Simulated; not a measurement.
# H8Zn8, a composed functional: a self-consistent calculation at fixed positions

Program: an electronic-structure code (development build), plane waves with its own PAW datasets. The cell is a known structure type with other elements put in, at an estimated volume. It was generated, and needn't be a real material.

## Input

Lengths are in Å, energies in eV and positions fractional. Keys for the starting density, mixing and convergence are left out.

```yaml
crystal:
  lattice:
    - [-3.056013, 4.460945, 3.304369]
    - [3.583674, -4.460945, 3.304369]
    - [3.056013, 4.460945, -3.304369]
  atoms:
    - { symbol: H, position: [0.2321, 0.4986, 0.9265] }
    - { symbol: H, position: [0.4279, 0.0014, 0.2335] }
    - { symbol: H, position: [0.7679, 0.5014, 0.0735] }
    - { symbol: H, position: [0.5721, 0.9986, 0.7665] }
    - { symbol: H, position: [0.4376, 0.5198, 0.2794] }
    - { symbol: H, position: [0.7596, 0.9802, 0.4178] }
    - { symbol: H, position: [0.5624, 0.4802, 0.7206] }
    - { symbol: H, position: [0.2404, 0.0198, 0.5822] }
    - { symbol: Zn, position: [0.2282, 0.4942, 0.7334] }
    - { symbol: Zn, position: [0.2392, 0.0058, 0.234] }
    - { symbol: Zn, position: [0.7718, 0.5058, 0.2666] }
    - { symbol: Zn, position: [0.7608, 0.9942, 0.766] }
    - { symbol: Zn, position: [0.2494, 0.5256, 0.2796] }
    - { symbol: Zn, position: [0.754, 0.9744, 0.2238] }
    - { symbol: Zn, position: [0.7506, 0.4744, 0.7204] }
    - { symbol: Zn, position: [0.246, 0.0256, 0.7762] }
kpoints:
  mp_grid: { grid: [4, 4, 4], shift: [0.0, 0.0, 0.0] }
magnetization:
  spin_polarized: false
scf:
  occupations: { method: gaussian, width: 0.0566 }
  lower_state_search: "off"
hamiltonian:
  pseudopotentials: { kind: paw }
  xc: { exchange: r2scan, correlation: pbe }
basis:
  ecutwfc: 500
```

## Result

- Free energy: -26708.2928 eV per cell, -1669.2683 eV per atom (its zero depends on the PAW datasets)
- Energy extrapolated to zero smearing: -26708.2878 eV per cell
- Valence electrons: 104
- k-points at the start of the run: 24
- Spin: not polarised

Electrons near each atom are the smooth valence density's integral over a sphere (radii in Å: H 0.66, Zn 1.40). The spheres may overlap, only waves up to 11 Å⁻¹ are summed, and the values aren't ionic charges.

| Atom | Electrons |
|---|---|
| H 1 | 0.91 |
| H 2 | 0.91 |
| H 3 | 0.91 |
| H 4 | 0.91 |
| H 5 | 0.91 |
| H 6 | 0.91 |
| H 7 | 0.91 |
| H 8 | 0.91 |
| Zn 9 | 11.44 |
| Zn 10 | 11.44 |
| Zn 11 | 11.44 |
| Zn 12 | 11.44 |
| Zn 13 | 11.44 |
| Zn 14 | 11.44 |
| Zn 15 | 11.44 |
| Zn 16 | 11.44 |

Long-wave Fourier components of the smooth valence density, as its integral over the cell times exp(-iG·r), in electrons:

| h k l | d, Å | Re | Im |
|---|---|---|---|
| 1 -1 0 | 5.316 | 0.65 | 0.00 |
| 0 0 1 | 5.316 | -0.65 | 0.00 |
| 0 1 -1 | 5.311 | 1.95 | 0.00 |
| 1 0 0 | 5.311 | 1.95 | 0.00 |
| 1 -1 1 | 4.461 | 0.23 | 0.00 |
| 1 -1 -1 | 3.309 | 1.18 | 0.00 |
| 1 1 -1 | 3.304 | -0.17 | 0.00 |
| 1 -2 1 | 3.291 | -0.26 | 0.00 |
| 1 0 1 | 3.291 | 0.26 | 0.00 |
| 2 -1 0 | 3.168 | -0.08 | 0.00 |
| 0 1 -2 | 3.168 | 0.08 | 0.00 |
| 1 -2 0 | 2.893 | 12.3 | 0.00 |
| 0 1 1 | 2.893 | 12.3 | 0.00 |
| 0 2 -1 | 2.890 | 2.16 | 0.00 |

This state isn't known to be the ground state.
